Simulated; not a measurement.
# O6Sr2MoCo, PBE: a self-consistent calculation at fixed positions

Program: an electronic-structure code (development build), plane waves with its own PAW datasets. The cell is a known structure type with other elements put in, at an estimated volume. It was generated, and needn't be a real material.

## Input

Lengths are in Å, energies in eV and positions fractional. Keys for the starting density, mixing and convergence are left out.

```yaml
crystal:
  lattice:
    - [0.0, 3.944047, 3.944047]
    - [3.944047, 0.0, 3.944047]
    - [3.944047, 3.944047, 0.0]
  atoms:
    - { symbol: O, position: [0.7386, 0.2614, 0.2614] }
    - { symbol: O, position: [0.2614, 0.7386, 0.2614] }
    - { symbol: O, position: [0.2614, 0.7386, 0.7386] }
    - { symbol: O, position: [0.7386, 0.2614, 0.7386] }
    - { symbol: O, position: [0.2614, 0.2614, 0.7386] }
    - { symbol: O, position: [0.7386, 0.7386, 0.2614] }
    - { symbol: Sr, position: [0.25, 0.25, 0.25] }
    - { symbol: Sr, position: [0.75, 0.75, 0.75] }
    - { symbol: Mo, position: [0.5, 0.5, 0.5] }
    - { symbol: Co, position: [0.0, 0.0, 0.0] }
kpoints:
  mp_grid: { grid: [4, 4, 4], shift: [0.0, 0.0, 0.0] }
magnetization:
  spin_polarized: false
scf:
  occupations: { method: fermi_dirac }
  lower_state_search: "off"
hamiltonian:
  pseudopotentials: { kind: paw }
  xc: pbe
basis:
  ecutwfc: 420
```

## Result

- Free energy: -20581.8653 eV per cell, -2058.1865 eV per atom (its zero depends on the PAW datasets)
- Energy extrapolated to zero smearing: -20581.7982 eV per cell
- Valence electrons: 87
- k-points at the start of the run: 8
- Spin: not polarised

Electrons near each atom are the smooth valence density's integral over a sphere (radii in Å: O 0.95, Sr 1.40, Mo 1.40, Co 1.39). The spheres may overlap, only waves up to 11 Å⁻¹ are summed, and the values aren't ionic charges.

| Atom | Electrons |
|---|---|
| O 1 | 5.74 |
| O 2 | 5.74 |
| O 3 | 5.74 |
| O 4 | 5.74 |
| O 5 | 5.74 |
| O 6 | 5.74 |
| Sr 7 | 8.02 |
| Sr 8 | 8.02 |
| Mo 9 | 14.20 |
| Co 10 | 16.77 |

Long-wave Fourier components of the smooth valence density, as its integral over the cell times exp(-iG·r), in electrons:

| h k l | d, Å | Re | Im |
|---|---|---|---|
| 0 0 1 | 4.554 | 2.02 | 0.00 |
| 0 1 0 | 4.554 | 2.02 | 0.00 |
| 1 0 0 | 4.554 | 2.02 | 0.00 |
| 1 1 1 | 4.554 | 2.02 | 0.00 |
| 0 1 1 | 3.944 | 21.6 | 0.00 |
| 1 0 1 | 3.944 | 21.6 | 0.00 |
| 1 1 0 | 3.944 | 21.6 | 0.00 |
| 0 1 -1 | 2.789 | 19.0 | 0.00 |
| 1 0 -1 | 2.789 | 19.0 | 0.00 |
| 1 1 2 | 2.789 | 19.0 | 0.00 |
| 1 -1 0 | 2.789 | 19.0 | 0.00 |
| 1 2 1 | 2.789 | 19.0 | 0.00 |
| 2 1 1 | 2.789 | 19.0 | 0.00 |
| 0 1 2 | 2.378 | 5.79 | 0.00 |

This state isn't known to be the ground state.
